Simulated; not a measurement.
# Ga4S8Sr2, r2SCAN: a self-consistent calculation at fixed positions

Program: an electronic-structure code (development build), plane waves with its own PAW datasets. The cell is a known structure type with other elements put in, then strained and with its atoms displaced. It was generated, and needn't be a real material.

## Input

Lengths are in Å, energies in eV and positions fractional. Keys for the starting density, mixing and convergence are left out.

```yaml
crystal:
  lattice:
    - [3.13879, 5.398626, -0.083036]
    - [2.906578, -5.263946, -0.031539]
    - [0.197771, 0.051554, -10.570178]
  atoms:
    - { symbol: Ga, position: [0.240631, 0.765393, 0.998338] }
    - { symbol: Ga, position: [0.763568, 0.250911, 0.000306] }
    - { symbol: Ga, position: [0.747625, 0.232398, 0.503258] }
    - { symbol: Ga, position: [0.220802, 0.741565, 0.49202] }
    - { symbol: S, position: [0.494257, 0.992044, 0.688279] }
    - { symbol: S, position: [0.993383, 0.504848, 0.833405] }
    - { symbol: S, position: [0.510567, 0.031394, 0.32257] }
    - { symbol: S, position: [0.001028, 0.517976, 0.18075] }
    - { symbol: S, position: [0.669198, 0.821175, 0.991941] }
    - { symbol: S, position: [0.337475, 0.182286, 0.996196] }
    - { symbol: S, position: [0.82185, 0.672238, 0.496068] }
    - { symbol: S, position: [0.176694, 0.327265, 0.491564] }
    - { symbol: Sr, position: [0.49266, 0.489515, 0.746049] }
    - { symbol: Sr, position: [0.492542, 0.494732, 0.26225] }
kpoints:
  mp_grid: { grid: [4, 4, 2], shift: [0.0, 0.5, 0.5] }
magnetization:
  spin_polarized: false
scf:
  occupations: { method: fermi_dirac }
  lower_state_search: "off"
hamiltonian:
  pseudopotentials: { kind: paw }
  xc: r2scan
basis:
  ecutwfc: 500
```

## Result

- Free energy: -29535.2478 eV per cell, -2109.6606 eV per atom (its zero depends on the PAW datasets)
- Energy extrapolated to zero smearing: -29535.2478 eV per cell
- Valence electrons: 120
- k-points at the start of the run: 16
- Spin: not polarised

Electrons near each atom are the smooth valence density's integral over a sphere (radii in Å: Ga 1.40, S 1.32, Sr 1.40). The spheres may overlap, only waves up to 11 Å⁻¹ are summed, and the values aren't ionic charges.

| Atom | Electrons |
|---|---|
| Ga 1 | 12.10 |
| Ga 2 | 12.09 |
| Ga 3 | 11.98 |
| Ga 4 | 11.98 |
| S 5 | 5.25 |
| S 6 | 5.38 |
| S 7 | 5.31 |
| S 8 | 5.30 |
| S 9 | 5.30 |
| S 10 | 5.36 |
| S 11 | 5.34 |
| S 12 | 5.33 |
| Sr 13 | 7.97 |
| Sr 14 | 7.99 |

Long-wave Fourier components of the smooth valence density, as the integral over the cell of the density times exp(-iG·r), in electrons:

| h k l | d, Å | Re | Im |
|---|---|---|---|
| 0 0 1 | 10.564 | -0.24 | -0.33 |
| 1 0 0 | 5.354 | -11.7 | -0.06 |
| 1 -1 0 | 5.327 | -37.7 | -2.70 |
| 0 0 2 | 5.282 | 37.2 | 3.90 |
| 0 1 0 | 5.157 | -13.2 | -0.77 |
| 1 0 1 | 4.850 | -0.82 | -0.88 |
| 1 -1 1 | 4.773 | -1.85 | -0.39 |
| 1 -1 -1 | 4.741 | -0.72 | -0.86 |
| 1 0 -1 | 4.706 | 0.47 | 0.68 |
| 0 1 1 | 4.686 | 1.30 | 1.23 |
| 0 1 -1 | 4.584 | 1.27 | -0.26 |
| 1 0 2 | 3.833 | 16.1 | 0.29 |
| 1 -1 2 | 3.767 | -33.9 | -0.70 |
| 0 1 2 | 3.742 | 11.2 | -0.36 |

This state isn't known to be the ground state.
